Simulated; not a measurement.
# Ta5As4, a composed functional: a self-consistent calculation at fixed positions

Program: an electronic-structure code (development build), plane waves with its own PAW datasets. The cell is strained, with displaced atoms. It was generated, and needn't be a real material.

## Input

Lengths are in Å, energies in eV and positions fractional. Keys for the starting density, mixing and convergence are left out.

```yaml
crystal:
  lattice:
    - [-0.00473, 0.018427, 3.377722]
    - [4.769519, -4.796112, 1.655784]
    - [4.807758, 4.829621, -1.669296]
  atoms:
    - { symbol: Ta, position: [0.988956, 0.007302, 0.000777] }
    - { symbol: As, position: [0.337321, 0.770227, 0.32067] }
    - { symbol: As, position: [0.051184, 0.67763, 0.780563] }
    - { symbol: As, position: [0.72258, 0.245603, 0.665831] }
    - { symbol: As, position: [0.971525, 0.343454, 0.238008] }
    - { symbol: Ta, position: [0.335799, 0.957324, 0.667485] }
    - { symbol: Ta, position: [0.339085, 0.333592, 0.941102] }
    - { symbol: Ta, position: [0.605993, 0.0522, 0.309492] }
    - { symbol: Ta, position: [0.721664, 0.672441, 0.048942] }
kpoints:
  mp_grid: { grid: [6, 3, 3], shift: [0.0, 0.5, 0.0] }
magnetization:
  spin_polarized: false
scf:
  occupations: { method: fermi_dirac }
  lower_state_search: "off"
hamiltonian:
  pseudopotentials: { kind: paw }
  xc: { exchange: r2scan, correlation: pbe }
basis:
  ecutwfc: 500
```

## Result

- Free energy: -69171.0256 eV per cell, -7685.6695 eV per atom (its zero depends on the PAW datasets)
- Energy extrapolated to zero smearing: -69170.9845 eV per cell
- Valence electrons: 125
- k-points at the start of the run: 28
- Spin: not polarised

Electrons near each atom are the smooth valence density's integral over a sphere (radii in Å: Ta 1.40, As 1.40). The spheres may overlap, only waves up to 11 Å⁻¹ are summed, and the values aren't ionic charges.

| Atom | Electrons |
|---|---|
| Ta 1 | 11.66 |
| As 2 | 14.64 |
| As 3 | 14.68 |
| As 4 | 14.52 |
| As 5 | 14.49 |
| Ta 6 | 11.38 |
| Ta 7 | 11.51 |
| Ta 8 | 11.56 |
| Ta 9 | 11.61 |

Long-wave Fourier components of the smooth valence density, as its integral over the cell times exp(-iG·r), in electrons:

| h k l | d, Å | Re | Im |
|---|---|---|---|
| 0 0 1 | 6.819 | 13.6 | -0.86 |
| 0 1 0 | 6.772 | 10.2 | -0.15 |
| 0 1 -1 | 4.822 | -10.6 | 2.62 |
| 0 1 1 | 4.788 | -8.41 | 1.61 |
| 0 0 2 | 3.410 | -23.0 | 0.70 |
| 0 2 0 | 3.386 | -20.1 | 2.39 |
| 1 0 0 | 3.199 | 5.80 | -0.30 |
| 1 0 -1 | 3.188 | 10.4 | -2.79 |
| 1 1 0 | 3.182 | 5.29 | -2.48 |
| 1 1 -1 | 3.177 | 11.4 | -0.67 |
| 0 1 -2 | 3.054 | 13.6 | 1.32 |
| 0 2 -1 | 3.041 | -6.43 | -0.18 |
| 0 1 2 | 3.037 | -8.65 | -2.35 |
| 0 2 1 | 3.024 | 12.7 | -4.48 |

This state isn't known to be the ground state.
